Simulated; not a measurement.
# Cs2YCl6Sr, PBE: a self-consistent calculation at fixed positions

Program: an electronic-structure code (development build), plane waves with its own PAW datasets. The cell is a known structure type with other elements put in, at an estimated volume. It was generated, and needn't be a real material.

## Input

Lengths are in Å, energies in eV and positions fractional. Keys for the starting density, mixing and convergence are left out.

```yaml
crystal:
  lattice:
    - [0.0, 5.444599, 5.444599]
    - [5.444599, 0.0, 5.444599]
    - [5.444599, 5.444599, 0.0]
  atoms:
    - { symbol: Cs, position: [0.25, 0.25, 0.25] }
    - { symbol: Cs, position: [0.75, 0.75, 0.75] }
    - { symbol: "Y", position: [0.0, 0.0, 0.0] }
    - { symbol: Cl, position: [0.7561, 0.2439, 0.2439] }
    - { symbol: Cl, position: [0.2439, 0.7561, 0.2439] }
    - { symbol: Cl, position: [0.2439, 0.7561, 0.7561] }
    - { symbol: Cl, position: [0.7561, 0.2439, 0.7561] }
    - { symbol: Cl, position: [0.2439, 0.2439, 0.7561] }
    - { symbol: Cl, position: [0.7561, 0.7561, 0.2439] }
    - { symbol: Sr, position: [0.5, 0.5, 0.5] }
kpoints:
  mp_grid: { grid: [3, 3, 3], shift: [0.0, 0.0, 0.0] }
magnetization:
  spin_polarized: false
scf:
  occupations: { method: fermi_dirac }
  lower_state_search: "off"
hamiltonian:
  pseudopotentials: { kind: paw }
  xc: pbe
basis:
  ecutwfc: 420
```

## Result

- Free energy: -25232.4557 eV per cell, -2523.2456 eV per atom (its zero depends on the PAW datasets)
- Energy extrapolated to zero smearing: -25232.3833 eV per cell
- Valence electrons: 81
- k-points at the start of the run: 4
- Spin: not polarised

Electrons near each atom are the smooth valence density's integral over a sphere (radii in Å: Cs 1.40, Y 1.40, Cl 1.28, Sr 1.40). The spheres may overlap, only waves up to 11 Å⁻¹ are summed, and the values aren't ionic charges.

| Atom | Electrons |
|---|---|
| Cs 1 | 6.68 |
| Cs 2 | 6.68 |
| Y 3 | 8.96 |
| Cl 4 | 6.26 |
| Cl 5 | 6.26 |
| Cl 6 | 6.26 |
| Cl 7 | 6.26 |
| Cl 8 | 6.26 |
| Cl 9 | 6.26 |
| Sr 10 | 8.12 |

Long-wave Fourier components of the smooth valence density, as its integral over the cell times exp(-iG·r), in electrons:

| h k l | d, Å | Re | Im |
|---|---|---|---|
| 0 0 1 | 6.287 | 2.31 | 0.00 |
| 0 1 0 | 6.287 | 2.31 | 0.00 |
| 1 0 0 | 6.287 | 2.31 | 0.00 |
| 1 1 1 | 6.287 | 2.31 | 0.00 |
| 0 1 1 | 5.445 | 15.1 | 0.00 |
| 1 0 1 | 5.445 | 15.1 | 0.00 |
| 1 1 0 | 5.445 | 15.1 | 0.00 |
| 0 1 -1 | 3.850 | 12.2 | 0.00 |
| 1 0 -1 | 3.850 | 12.2 | 0.00 |
| 1 1 2 | 3.850 | 12.2 | 0.00 |
| 1 -1 0 | 3.850 | 12.2 | 0.00 |
| 1 2 1 | 3.850 | 12.2 | 0.00 |
| 2 1 1 | 3.850 | 12.2 | 0.00 |
| 0 1 2 | 3.283 | 0.35 | 0.00 |

This state isn't known to be the ground state.
